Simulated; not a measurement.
# B4Co5Hf2, r2SCAN: a self-consistent calculation at fixed positions

Program: an electronic-structure code (development build), plane waves with its own PAW datasets. The cell is a crystal's, with a point defect. It was generated, and needn't be a real material.

## Input

Lengths are in Å, energies in eV and positions fractional. Keys for the starting density, mixing and convergence are left out.

```yaml
crystal:
  lattice:
    - [2.449005, 4.208528, -0.039879]
    - [-2.44464, 4.206007, -0.003675]
    - [-0.045419, -0.031547, 6.326367]
  atoms:
    - { symbol: B, position: [0.334947, 0.348695, 0.007899] }
    - { symbol: B, position: [0.30762, 0.339194, 0.489819] }
    - { symbol: B, position: [0.647475, 0.674631, 0.009413] }
    - { symbol: B, position: [0.667365, 0.661781, 0.481315] }
    - { symbol: Co, position: [0.496042, 0.490739, 0.771174] }
    - { symbol: Co, position: [0.496898, 0.983737, 0.243124] }
    - { symbol: Co, position: [0.503807, 0.997216, 0.748388] }
    - { symbol: Co, position: [0.005617, 0.524651, 0.249318] }
    - { symbol: Co, position: [0.99888, 0.50491, 0.748009] }
    - { symbol: Hf, position: [0.993735, 0.006224, 0.99646] }
    - { symbol: Hf, position: [0.023283, 0.004788, 0.490091] }
kpoints:
  mp_grid: { grid: [4, 4, 3], shift: [0.5, 0.5, 0.5] }
magnetization:
  spin_polarized: false
scf:
  occupations: { method: fermi_dirac, width: 0.0286 }
  lower_state_search: "off"
hamiltonian:
  pseudopotentials: { kind: paw }
  xc: r2scan
basis:
  ecutwfc: 500
```

## Result

- Free energy: -57751.9213 eV per cell, -5250.1747 eV per atom (its zero depends on the PAW datasets)
- Energy extrapolated to zero smearing: -57751.9142 eV per cell
- Valence electrons: 149
- k-points at the start of the run: 24
- Spin: not polarised

Electrons near each atom are the smooth valence density's integral over a sphere (radii in Å: B 1.15, Co 1.39, Hf 1.40). The spheres may overlap, only waves up to 11 Å⁻¹ are summed, and the values aren't ionic charges.

| Atom | Electrons |
|---|---|
| B 1 | 2.86 |
| B 2 | 2.82 |
| B 3 | 2.88 |
| B 4 | 2.77 |
| Co 5 | 17.39 |
| Co 6 | 17.35 |
| Co 7 | 17.25 |
| Co 8 | 17.37 |
| Co 9 | 17.28 |
| Hf 10 | 23.79 |
| Hf 11 | 23.79 |

Long-wave Fourier components of the smooth valence density, as its integral over the cell times exp(-iG·r), in electrons:

| h k l | d, Å | Re | Im |
|---|---|---|---|
| 0 0 1 | 6.326 | 2.55 | 14.0 |
| 1 0 0 | 4.232 | 22.8 | -3.23 |
| 0 1 0 | 4.228 | 22.9 | 2.34 |
| 1 1 0 | 4.207 | -5.86 | -1.15 |
| 1 0 -1 | 3.546 | -1.65 | 17.5 |
| 0 1 1 | 3.527 | 2.56 | -14.1 |
| 1 1 -1 | 3.520 | 3.16 | -9.01 |
| 0 1 -1 | 3.503 | -4.92 | 13.9 |
| 1 0 1 | 3.489 | -3.58 | -10.4 |
| 1 1 1 | 3.487 | 1.30 | 16.1 |
| 0 0 2 | 3.163 | -23.0 | 4.87 |
| 1 0 -2 | 2.555 | 39.4 | -1.55 |
| 0 1 2 | 2.542 | 39.8 | -5.27 |
| 1 1 -2 | 2.541 | 62.8 | -11.9 |

This state isn't known to be the ground state.
